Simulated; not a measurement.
# Mg2Si8Zn6, a composed functional: a self-consistent calculation at fixed positions

Program: an electronic-structure code (development build), plane waves with its own PAW datasets. The cell is a known structure type with other elements put in, at an estimated volume. It was generated, and needn't be a real material.

## Input

Lengths are in Å, energies in eV and positions fractional. Keys for the starting density, mixing and convergence are left out.

```yaml
crystal:
  lattice:
    - [3.325824, 0.0, 0.0]
    - [1.662912, -6.77028, 0.0]
    - [0.0, 0.0, -11.141647]
  atoms:
    - { symbol: Mg, position: [0.5, 0.0, 0.0] }
    - { symbol: Mg, position: [0.5, 0.0, 0.5] }
    - { symbol: Si, position: [0.156, 0.688, 0.891] }
    - { symbol: Si, position: [0.844, 0.312, 0.391] }
    - { symbol: Si, position: [0.844, 0.312, 0.109] }
    - { symbol: Si, position: [0.156, 0.688, 0.609] }
    - { symbol: Si, position: [0.377, 0.246, 0.75] }
    - { symbol: Si, position: [0.623, 0.754, 0.25] }
    - { symbol: Zn, position: [0.0149, 0.9702, 0.75] }
    - { symbol: Zn, position: [0.9851, 0.0298, 0.25] }
    - { symbol: Si, position: [0.655, 0.69, 0.75] }
    - { symbol: Si, position: [0.345, 0.31, 0.25] }
    - { symbol: Zn, position: [0.2002, 0.5996, 0.3927] }
    - { symbol: Zn, position: [0.7998, 0.4004, 0.8927] }
    - { symbol: Zn, position: [0.7998, 0.4004, 0.6073] }
    - { symbol: Zn, position: [0.2002, 0.5996, 0.1073] }
kpoints:
  mp_grid: { grid: [6, 3, 2], shift: [0.5, 0.5, 0.0] }
magnetization:
  spin_polarized: false
scf:
  occupations: { method: fermi_dirac }
  lower_state_search: "off"
hamiltonian:
  pseudopotentials: { kind: paw }
  xc: { exchange: b88, correlation: vwn5 }
basis:
  ecutwfc: 420
```

## Result

- Free energy: -29262.0289 eV per cell, -1828.8768 eV per atom (its zero depends on the PAW datasets)
- Energy extrapolated to zero smearing: -29261.9236 eV per cell
- Valence electrons: 124
- k-points at the start of the run: 18
- Spin: not polarised

Electrons near each atom are the smooth valence density's integral over a sphere (radii in Å: Mg 1.40, Si 1.40, Zn 1.40). The spheres may overlap, only waves up to 11 Å⁻¹ are summed, and the values aren't ionic charges.

| Atom | Electrons |
|---|---|
| Mg 1 | 8.80 |
| Mg 2 | 8.80 |
| Si 3 | 3.75 |
| Si 4 | 3.75 |
| Si 5 | 3.75 |
| Si 6 | 3.75 |
| Si 7 | 3.43 |
| Si 8 | 3.43 |
| Zn 9 | 11.61 |
| Zn 10 | 11.61 |
| Si 11 | 4.14 |
| Si 12 | 4.14 |
| Zn 13 | 11.54 |
| Zn 14 | 11.54 |
| Zn 15 | 11.54 |
| Zn 16 | 11.54 |

Long-wave Fourier components of the smooth valence density, as its integral over the cell times exp(-iG·r), in electrons:

| h k l | d, Å | Re | Im |
|---|---|---|---|
| 0 1 0 | 6.770 | -2.84 | 0.00 |
| 0 1 1 | 5.786 | 5.37 | 0.00 |
| 0 1 -1 | 5.786 | -5.37 | 0.00 |
| 0 0 2 | 5.571 | -3.46 | 0.00 |
| 0 1 2 | 4.302 | -9.52 | 0.00 |
| 0 1 -2 | 4.302 | -9.52 | 0.00 |
| 0 2 0 | 3.385 | 33.3 | 0.00 |
| 0 1 3 | 3.256 | 17.2 | 0.00 |
| 0 1 -3 | 3.256 | -17.2 | 0.00 |
| 0 2 1 | 3.239 | -22.9 | 0.00 |
| 0 2 -1 | 3.239 | 22.9 | 0.00 |
| 1 0 0 | 3.230 | 13.5 | 0.00 |
| 1 1 0 | 3.230 | 13.5 | 0.00 |
| 1 0 1 | 3.102 | -16.5 | 0.00 |

This state isn't known to be the ground state.
